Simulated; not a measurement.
# P2Zn2Ba2, a composed functional: a self-consistent calculation at fixed positions

Program: an electronic-structure code (development build), plane waves with its own PAW datasets. The cell is a known structure type with other elements put in, then strained and with its atoms displaced. It was generated, and needn't be a real material.

## Input

Lengths are in Å, energies in eV and positions fractional. Keys for the starting density, mixing and convergence are left out.

```yaml
crystal:
  lattice:
    - [2.03563, 3.486816, -0.053122]
    - [-1.994277, 3.46294, -0.031487]
    - [-0.053637, -0.121108, 10.187008]
  atoms:
    - { symbol: P, position: [0.279366, 0.365212, 0.253347] }
    - { symbol: P, position: [0.735589, 0.630116, 0.708746] }
    - { symbol: Zn, position: [0.300805, 0.345259, 0.758729] }
    - { symbol: Zn, position: [0.636881, 0.694231, 0.237513] }
    - { symbol: Ba, position: [0.031063, 0.937336, 0.989521] }
    - { symbol: Ba, position: [0.956716, 0.04937, 0.515484] }
kpoints:
  mp_grid: { grid: [5, 5, 2], shift: [0.5, 0.5, 0.5] }
magnetization:
  spin_polarized: false
scf:
  occupations: { method: fermi_dirac }
  lower_state_search: "off"
hamiltonian:
  pseudopotentials: { kind: paw }
  xc: { exchange: b88, correlation: none }
basis:
  ecutwfc: 420
```

## Result

- Free energy: -19845.4433 eV per cell, -3307.5739 eV per atom (its zero depends on the PAW datasets)
- Energy extrapolated to zero smearing: -19845.3915 eV per cell
- Valence electrons: 54
- k-points at the start of the run: 25
- Spin: not polarised

Electrons near each atom are the smooth valence density's integral over a sphere (radii in Å: P 1.39, Zn 1.40, Ba 1.40). The spheres may overlap, only waves up to 11 Å⁻¹ are summed, and the values aren't ionic charges.

| Atom | Electrons |
|---|---|
| P 1 | 4.65 |
| P 2 | 4.91 |
| Zn 3 | 11.68 |
| Zn 4 | 11.56 |
| Ba 5 | 7.43 |
| Ba 6 | 7.49 |

Long-wave Fourier components of the smooth valence density, as its integral over the cell times exp(-iG·r), in electrons:

| h k l | d, Å | Re | Im |
|---|---|---|---|
| 0 0 1 | 10.184 | 0.29 | 1.34 |
| 0 0 2 | 5.092 | -14.4 | -2.53 |
| 1 0 0 | 3.503 | -0.97 | -1.40 |
| 1 1 0 | 3.474 | -4.52 | 0.12 |
| 0 1 0 | 3.468 | -3.42 | 1.26 |
| 0 0 3 | 3.395 | -1.71 | 2.65 |
| 1 0 -1 | 3.335 | -11.2 | -6.30 |
| 1 1 -1 | 3.312 | 11.1 | 1.70 |
| 1 0 1 | 3.292 | 10.1 | 1.45 |
| 0 1 -1 | 3.286 | -12.6 | 3.89 |
| 0 1 1 | 3.280 | 12.2 | 1.18 |
| 1 1 1 | 3.264 | -11.7 | 0.65 |
| 1 0 -2 | 2.915 | 11.5 | 1.61 |
| 1 1 -2 | 2.902 | 20.1 | 0.49 |

This state isn't known to be the ground state.
